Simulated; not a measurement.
# Au3In3Nd3, PBE: a self-consistent calculation at fixed positions

Program: an electronic-structure code (development build), plane waves with its own PAW datasets. The cell is strained, with displaced atoms. It was generated, and needn't be a real material.

## Input

Lengths are in Å, energies in eV and positions fractional. Keys for the starting density, mixing and convergence are left out.

```yaml
crystal:
  lattice:
    - [3.725402, 6.279206, 0.15596]
    - [-4.130436, 6.513052, 0.29307]
    - [-0.073253, 0.138507, 4.023723]
  atoms:
    - { symbol: Au, position: [0.011918, 0.993008, 0.498272] }
    - { symbol: Au, position: [0.336102, 0.33268, 0.995026] }
    - { symbol: Au, position: [0.671479, 0.656809, 0.992739] }
    - { symbol: In, position: [0.255897, 0.750946, 0.987406] }
    - { symbol: In, position: [0.738992, 0.006872, 0.024308] }
    - { symbol: In, position: [0.014745, 0.242883, 0.005013] }
    - { symbol: Nd, position: [0.581279, 0.41355, 0.495665], spin: 3.0 }
    - { symbol: Nd, position: [0.419758, 0.997896, 0.499149], spin: -3.0 }
    - { symbol: Nd, position: [0.012984, 0.581466, 0.489243], spin: 3.0 }
kpoints:
  mp_grid: { grid: [3, 3, 5], shift: [0.0, 0.0, 0.5] }
magnetization:
  spin_polarized: true
scf:
  occupations: { method: gaussian, width: 0.0468 }
hamiltonian:
  pseudopotentials: { kind: paw }
  xc: pbe
basis:
  ecutwfc: 420
```

## Result

- Free energy: -78239.4974 eV per cell, -8693.2775 eV per atom (its zero depends on the PAW datasets)
- Energy extrapolated to zero smearing: -78239.4914 eV per cell
- Valence electrons: 138
- k-points at the start of the run: 23
- Spin: collinear
- Total spin moment of the cell: about 3.5 μB

Electrons near each atom are the smooth valence density's integral over a sphere (radii in Å: Au 1.40, In 1.40, Nd 1.40). The spheres may overlap, only waves up to 11 Å⁻¹ are summed, and the values aren't ionic charges. The spin moments are the program's own, from other spheres that don't overlap.

| Atom | Electrons | Spin moment, μB |
|---|---|---|
| Au 1 | 18.04 | 0.00 |
| Au 2 | 18.05 | 0.00 |
| Au 3 | 17.99 | 0.00 |
| In 4 | 11.66 | 0.00 |
| In 5 | 11.63 | -0.01 |
| In 6 | 11.64 | 0.00 |
| Nd 7 | 11.63 | 3.23 |
| Nd 8 | 11.65 | -3.25 |
| Nd 9 | 11.61 | 3.27 |

Long-wave Fourier components of the smooth valence density, as its integral over the cell times exp(-iG·r), in electrons:

| h k l | d, Å | Re | Im |
|---|---|---|---|
| 0 1 0 | 6.864 | 2.62 | -0.48 |
| 1 0 0 | 6.509 | 1.53 | -2.82 |
| 1 1 0 | 6.376 | 3.06 | -0.04 |
| 0 0 1 | 4.015 | 15.8 | -0.92 |
| 1 -1 0 | 3.921 | 22.1 | 0.06 |
| 1 2 0 | 3.834 | 22.7 | 3.04 |
| 2 1 0 | 3.647 | 20.6 | -4.44 |
| 0 1 1 | 3.568 | -13.7 | -2.72 |
| 1 1 1 | 3.506 | -11.1 | -0.56 |
| 0 2 0 | 3.432 | 8.08 | -0.55 |
| 1 0 1 | 3.429 | -10.8 | -0.10 |
| 1 0 -1 | 3.405 | -14.4 | 2.12 |
| 0 1 -1 | 3.372 | -11.4 | 0.11 |
| 1 1 -1 | 3.298 | -13.7 | -1.19 |

This state isn't known to be the ground state. An open f shell has many self-consistent states, and a run often ends in a higher one.
